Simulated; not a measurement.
# S4I8, a composed functional: a self-consistent calculation at fixed positions

Program: an electronic-structure code (development build), plane waves with its own PAW datasets. The cell is a known structure type with other elements put in, at an estimated volume. It was generated, and needn't be a real material.

## Input

Lengths are in Å, energies in eV and positions fractional. Keys for the starting density, mixing and convergence are left out.

```yaml
crystal:
  lattice:
    - [6.477231, 0.0, 0.0]
    - [-3.238616, 5.609449, 0.0]
    - [0.0, 0.0, 10.717216]
  atoms:
    - { symbol: S, position: [0.3333, 0.6667, 0.07] }
    - { symbol: S, position: [0.6666, 0.3333, 0.57] }
    - { symbol: S, position: [0.3333, 0.6667, 0.43] }
    - { symbol: S, position: [0.6667, 0.3334, 0.93] }
    - { symbol: I, position: [0.0, 0.0, 0.0] }
    - { symbol: I, position: [0.0, 0.0, 0.5] }
    - { symbol: I, position: [0.17, 0.34, 0.25] }
    - { symbol: I, position: [0.83, 0.17, 0.75] }
    - { symbol: I, position: [0.66, 0.83, 0.25] }
    - { symbol: I, position: [0.83, 0.66, 0.75] }
    - { symbol: I, position: [0.17, 0.83, 0.25] }
    - { symbol: I, position: [0.34, 0.17, 0.75] }
kpoints:
  mp_grid: { grid: [3, 3, 2], shift: [0.0, 0.0, 0.5] }
magnetization:
  spin_polarized: false
scf:
  occupations: { method: fermi_dirac }
  lower_state_search: "off"
hamiltonian:
  pseudopotentials: { kind: paw }
  xc:
    exchange: { pbe: { weight: 1.0, kappa: 0.92, mu: 0.2551 } }
    correlation: pbe
total_charge: 2
basis:
  ecutwfc: 420
```

## Result

- Free energy: -64024.9858 eV per cell, -5335.4155 eV per atom (its zero depends on the PAW datasets)
- Energy extrapolated to zero smearing: -64024.8119 eV per cell
- Valence electrons: 158
- k-points at the start of the run: 6
- Spin: not polarised

Electrons near each atom are the smooth valence density's integral over a sphere (radii in Å: S 1.32, I 1.40). The spheres may overlap, only waves up to 11 Å⁻¹ are summed, and the values aren't ionic charges.

| Atom | Electrons |
|---|---|
| S 1 | 5.04 |
| S 2 | 5.04 |
| S 3 | 5.04 |
| S 4 | 5.04 |
| I 5 | 14.92 |
| I 6 | 14.92 |
| I 7 | 14.93 |
| I 8 | 14.93 |
| I 9 | 14.93 |
| I 10 | 14.93 |
| I 11 | 14.93 |
| I 12 | 14.93 |

Long-wave Fourier components of the smooth valence density, as its integral over the cell times exp(-iG·r), in electrons:

| h k l | d, Å | Re | Im |
|---|---|---|---|
| 0 1 0 | 5.609 | 31.3 | 0.00 |
| 1 0 0 | 5.609 | 31.3 | 0.00 |
| 1 -1 0 | 5.609 | 31.3 | 0.00 |
| 0 0 2 | 5.359 | -44.2 | 0.00 |
| 0 1 1 | 4.970 | 31.0 | 0.00 |
| 0 1 -1 | 4.970 | -31.0 | 0.00 |
| 1 0 1 | 4.970 | -31.0 | 0.00 |
| 1 0 -1 | 4.970 | 31.0 | 0.00 |
| 1 -1 1 | 4.970 | 31.0 | 0.00 |
| 1 -1 -1 | 4.970 | -31.0 | 0.00 |
| 0 1 2 | 3.875 | 9.41 | 0.00 |
| 0 1 -2 | 3.875 | 9.41 | 0.00 |
| 1 0 2 | 3.875 | 9.41 | 0.00 |
| 1 0 -2 | 3.875 | 9.41 | 0.00 |

This state isn't known to be the ground state.
